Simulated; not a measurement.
# Co2F4W2Ho2, LDA: a self-consistent calculation at fixed positions

Program: an electronic-structure code (development build), plane waves with its own PAW datasets. The cell is a stack of two films. It was generated, and needn't be a real material.

## Input

Lengths are in Å, energies in eV and positions fractional. Keys for the starting density, mixing and convergence are left out.

```yaml
crystal:
  lattice:
    - [5.889556, -0.042832, 0.015568]
    - [0.03544, -4.896641, 0.006627]
    - [0.023012, -0.011838, 8.815624]
  atoms:
    - { symbol: Co, position: [0.731778, 0.151412, 0.225872] }
    - { symbol: Co, position: [0.235298, 0.649398, 0.23438] }
    - { symbol: F, position: [0.252959, 0.452148, 0.040812] }
    - { symbol: F, position: [0.751608, 0.338708, 0.044467] }
    - { symbol: F, position: [0.523162, 0.84586, 0.148201] }
    - { symbol: F, position: [0.020987, 0.953768, 0.1454] }
    - { symbol: W, position: [0.435429, 0.750015, 0.468469] }
    - { symbol: W, position: [0.081962, 0.741737, 0.807843] }
    - { symbol: Ho, position: [0.939993, 0.244952, 0.472234] }
    - { symbol: Ho, position: [0.577385, 0.251325, 0.808325] }
kpoints:
  mp_grid: { grid: [3, 4, 2], shift: [0.5, 0.0, 0.0] }
magnetization:
  spin_polarized: false
scf:
  occupations: { method: fermi_dirac, width: 0.0498 }
  lower_state_search: "off"
hamiltonian:
  pseudopotentials: { kind: paw }
  xc: lda
basis:
  ecutwfc: 420
```

## Result

- Free energy: -55737.2093 eV per cell, -5573.7209 eV per atom (its zero depends on the PAW datasets)
- Energy extrapolated to zero smearing: -55736.8434 eV per cell
- Valence electrons: 132
- k-points at the start of the run: 14
- Spin: not polarised

Electrons near each atom are the smooth valence density's integral over a sphere (radii in Å: Co 1.39, F 0.96, W 1.40, Ho 1.40). The spheres may overlap, only waves up to 11 Å⁻¹ are summed, and the values aren't ionic charges.

| Atom | Electrons |
|---|---|
| Co 1 | 16.58 |
| Co 2 | 16.45 |
| F 3 | 6.60 |
| F 4 | 6.67 |
| F 5 | 6.60 |
| F 6 | 6.60 |
| W 7 | 11.85 |
| W 8 | 11.73 |
| Ho 9 | 18.86 |
| Ho 10 | 18.75 |

Long-wave Fourier components of the smooth valence density, as its integral over the cell times exp(-iG·r), in electrons:

| h k l | d, Å | Re | Im |
|---|---|---|---|
| 0 0 1 | 8.816 | 5.14 | -22.5 |
| 1 0 0 | 5.889 | -0.07 | 4.95 |
| 1 0 1 | 4.909 | -10.6 | -6.19 |
| 0 1 0 | 4.896 | -0.10 | -13.5 |
| 1 0 -1 | 4.885 | -6.25 | 5.70 |
| 0 0 2 | 4.408 | -15.7 | 1.40 |
| 0 1 1 | 4.285 | 5.20 | -5.01 |
| 0 1 -1 | 4.276 | -12.2 | 6.24 |
| 1 1 0 | 3.792 | 47.0 | 16.6 |
| 1 -1 0 | 3.738 | -44.8 | 20.8 |
| 1 0 2 | 3.538 | 9.60 | -1.82 |
| 1 0 -2 | 3.520 | 11.3 | 2.32 |
| 1 1 1 | 3.490 | -6.20 | 16.9 |
| 1 1 -1 | 3.477 | 8.89 | 44.2 |

This state isn't known to be the ground state.
